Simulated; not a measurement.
# Au2S8P2, r2SCAN: a self-consistent calculation at fixed positions

Program: an electronic-structure code (development build), plane waves with its own PAW datasets. The cell is a known structure type with other elements put in, then strained and with its atoms displaced. It was generated, and needn't be a real material.

## Input

Lengths are in Å, energies in eV and positions fractional. Keys for the starting density, mixing and convergence are left out.

```yaml
crystal:
  lattice:
    - [5.460241, 3.676328, -0.022085]
    - [5.482303, -3.709391, 0.005417]
    - [0.212165, 0.022654, -6.189421]
  atoms:
    - { symbol: Au, position: [0.506854, 0.489155, 0.001532] }
    - { symbol: S, position: [0.884152, 0.372483, 0.856691] }
    - { symbol: S, position: [0.633006, 0.110487, 0.138756] }
    - { symbol: S, position: [0.369243, 0.848698, 0.814507] }
    - { symbol: S, position: [0.151474, 0.636712, 0.190063] }
    - { symbol: S, position: [0.657852, 0.615204, 0.297428] }
    - { symbol: S, position: [0.392949, 0.331871, 0.699595] }
    - { symbol: Au, position: [0.000492, 0.000109, 0.998127] }
    - { symbol: P, position: [0.556261, 0.038515, 0.836868] }
    - { symbol: P, position: [0.966447, 0.438184, 0.161277] }
    - { symbol: S, position: [0.12047, 0.139917, 0.29452] }
    - { symbol: S, position: [0.859208, 0.878008, 0.697882] }
kpoints:
  mp_grid: { grid: [3, 3, 3], shift: [0.5, 0.5, 0.5] }
magnetization:
  spin_polarized: false
scf:
  occupations: { method: fermi_dirac, width: 0.0733 }
  lower_state_search: "off"
hamiltonian:
  pseudopotentials: { kind: paw }
  xc: r2scan
basis:
  ecutwfc: 500
```

## Result

- Free energy: -35091.1931 eV per cell, -2924.2661 eV per atom (its zero depends on the PAW datasets)
- Energy extrapolated to zero smearing: -35091.1330 eV per cell
- Valence electrons: 96
- k-points at the start of the run: 14
- Spin: not polarised

Electrons near each atom are the smooth valence density's integral over a sphere (radii in Å: Au 1.40, S 1.32, P 1.39). The spheres may overlap, only waves up to 11 Å⁻¹ are summed, and the values aren't ionic charges.

| Atom | Electrons |
|---|---|
| Au 1 | 18.10 |
| S 2 | 5.51 |
| S 3 | 5.55 |
| S 4 | 5.50 |
| S 5 | 5.46 |
| S 6 | 5.39 |
| S 7 | 5.47 |
| Au 8 | 18.16 |
| P 9 | 5.62 |
| P 10 | 5.47 |
| S 11 | 5.49 |
| S 12 | 5.45 |

Long-wave Fourier components of the smooth valence density, as the integral over the cell of the density times exp(-iG·r), in electrons:

| h k l | d, Å | Re | Im |
|---|---|---|---|
| 0 0 1 | 6.189 | 41.3 | 0.02 |
| 0 1 0 | 6.138 | 0.77 | -3.89 |
| 1 0 0 | 6.103 | 0.17 | 3.63 |
| 1 1 0 | 5.468 | 25.9 | 0.28 |
| 1 0 1 | 4.403 | -0.47 | -3.81 |
| 0 1 1 | 4.389 | 0.18 | 3.64 |
| 0 1 -1 | 4.328 | 0.11 | -8.90 |
| 1 0 -1 | 4.290 | 0.47 | 7.95 |
| 1 1 1 | 4.173 | 23.2 | -0.22 |
| 1 1 -1 | 4.027 | 31.2 | 0.26 |
| 1 -1 0 | 3.693 | 22.2 | -0.76 |
| 1 2 0 | 3.277 | 0.06 | 4.73 |
| 2 1 0 | 3.261 | 0.05 | -5.45 |
| 1 -1 1 | 3.182 | 14.0 | -0.33 |

This state isn't known to be the ground state.
